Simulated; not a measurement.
# NiRh2Se4, r2SCAN +U with spin-orbit coupling: a self-consistent calculation at fixed positions

Program: an electronic-structure code (development build), plane waves with its own PAW datasets. The cell is a crystal's, with a point defect. It was generated, and needn't be a real material. It carries a charge of +2 e.

## Input

Lengths are in Å, energies in eV and positions fractional. Keys for the starting density, mixing and convergence are left out.

```yaml
crystal:
  lattice:
    - [-0.182956, 3.6033, 0.01502]
    - [6.30614, -0.314968, -0.024996]
    - [-3.01026, 1.926209, -5.395728]
  atoms:
    - { symbol: Ni, position: [0.939471, 0.002285, 0.033907], spin: 2, spin_axis: [-0.46513, 0.29763, -0.83371] }
    - { symbol: Rh, position: [0.285583, 0.73154, 0.490783], spin: 1, spin_axis: [-0.46513, 0.29763, -0.83371] }
    - { symbol: Se, position: [0.704393, 0.280647, 0.52097] }
    - { symbol: Se, position: [0.380533, 0.938094, 0.230534] }
    - { symbol: Se, position: [0.593105, 0.996009, 0.660959] }
    - { symbol: Rh, position: [0.889649, 0.422231, 0.209571], spin: 1, spin_axis: [-0.46513, 0.29763, -0.83371] }
    - { symbol: Se, position: [0.117155, 0.579168, 0.780514] }
kpoints:
  mp_grid: { grid: [5, 3, 4], shift: [0.0, 0.0, 0.5] }
magnetization:
  noncollinear: true
  spin_orbit: true
scf:
  occupations: { method: fermi_dirac }
hamiltonian:
  pseudopotentials: { kind: paw_fr }
  xc: r2scan
  hubbard:
    projectors: all-electron-ortho-atomic
    sites:
      - { species: Ni, l: d, u_eff: 2.02 }
      - { species: Rh, l: d, u_eff: 1.4 }
total_charge: 2
basis:
  ecutwfc: 500
```

## Result

- Free energy: -40580.6650 eV per cell, -5797.2379 eV per atom (its zero depends on the PAW datasets)
- Energy extrapolated to zero smearing: -40580.6101 eV per cell
- Valence electrons: 114
- k-points at the start of the run: 60
- Spin: spinor wavefunctions
- Total spin moment of the cell: about (-1.3, 0.8, -2.3) μB

Electrons near each atom are the smooth valence density's integral over a sphere (radii in Å: Ni 1.38, Rh 1.40, Se 1.40). The spheres may overlap, only waves up to 11 Å⁻¹ are summed, and the values aren't ionic charges. The spin moments are the program's own, under a smooth weight round each atom that overlaps its neighbours', so an atom can show some of a neighbour's spin and they needn't add up to the total.

| Atom | Electrons | Spin moment (x, y, z), μB |
|---|---|---|
| Ni 1 | 17.76 | -0.49, 0.31, -0.88 |
| Rh 2 | 16.81 | -0.06, 0.04, -0.10 |
| Se 3 | 15.10 | -0.02, 0.01, -0.03 |
| Se 4 | 15.17 | -0.04, 0.02, -0.06 |
| Se 5 | 15.69 | 0.00, 0.00, 0.01 |
| Rh 6 | 15.93 | -0.56, 0.36, -1.00 |
| Se 7 | 14.96 | -0.01, 0.01, -0.02 |

Eigenvalues of the Hubbard occupation matrices (spin and orbital together):

- Ni 1 3d: 0.35 0.56 0.93 0.94 0.96 0.97 0.97 0.98 0.98 0.99
- Rh 2 4d: 0.65 0.66 0.74 0.78 0.86 0.87 0.89 0.90 0.93 0.94
- Rh 6 4d: 0.19 0.50 0.78 0.87 0.90 0.93 0.95 0.96 0.98 0.99

Long-wave Fourier components of the smooth valence density, as the integral over the cell of the density times exp(-iG·r), in electrons:

| h k l | d, Å | Re | Im |
|---|---|---|---|
| 0 1 0 | 5.542 | 13.7 | 6.13 |
| 0 0 1 | 5.415 | -11.7 | -4.95 |
| 0 1 -1 | 5.324 | 14.4 | 3.16 |
| 1 0 0 | 3.415 | 6.73 | 3.18 |
| 1 0 1 | 3.400 | 27.4 | -1.41 |
| 1 -1 1 | 3.260 | 19.8 | 1.77 |
| 0 1 1 | 3.194 | 3.64 | -4.48 |
| 0 2 -1 | 3.138 | 7.72 | 1.26 |
| 0 1 -2 | 3.068 | 19.0 | 12.4 |
| 1 1 0 | 2.990 | 12.7 | 0.87 |
| 1 -1 0 | 2.832 | -44.9 | 6.34 |
| 0 2 0 | 2.771 | 22.5 | 8.59 |
| 1 -1 2 | 2.755 | 26.6 | 10.9 |
| 0 0 2 | 2.707 | -1.04 | -19.3 |

This state isn't known to be the ground state.
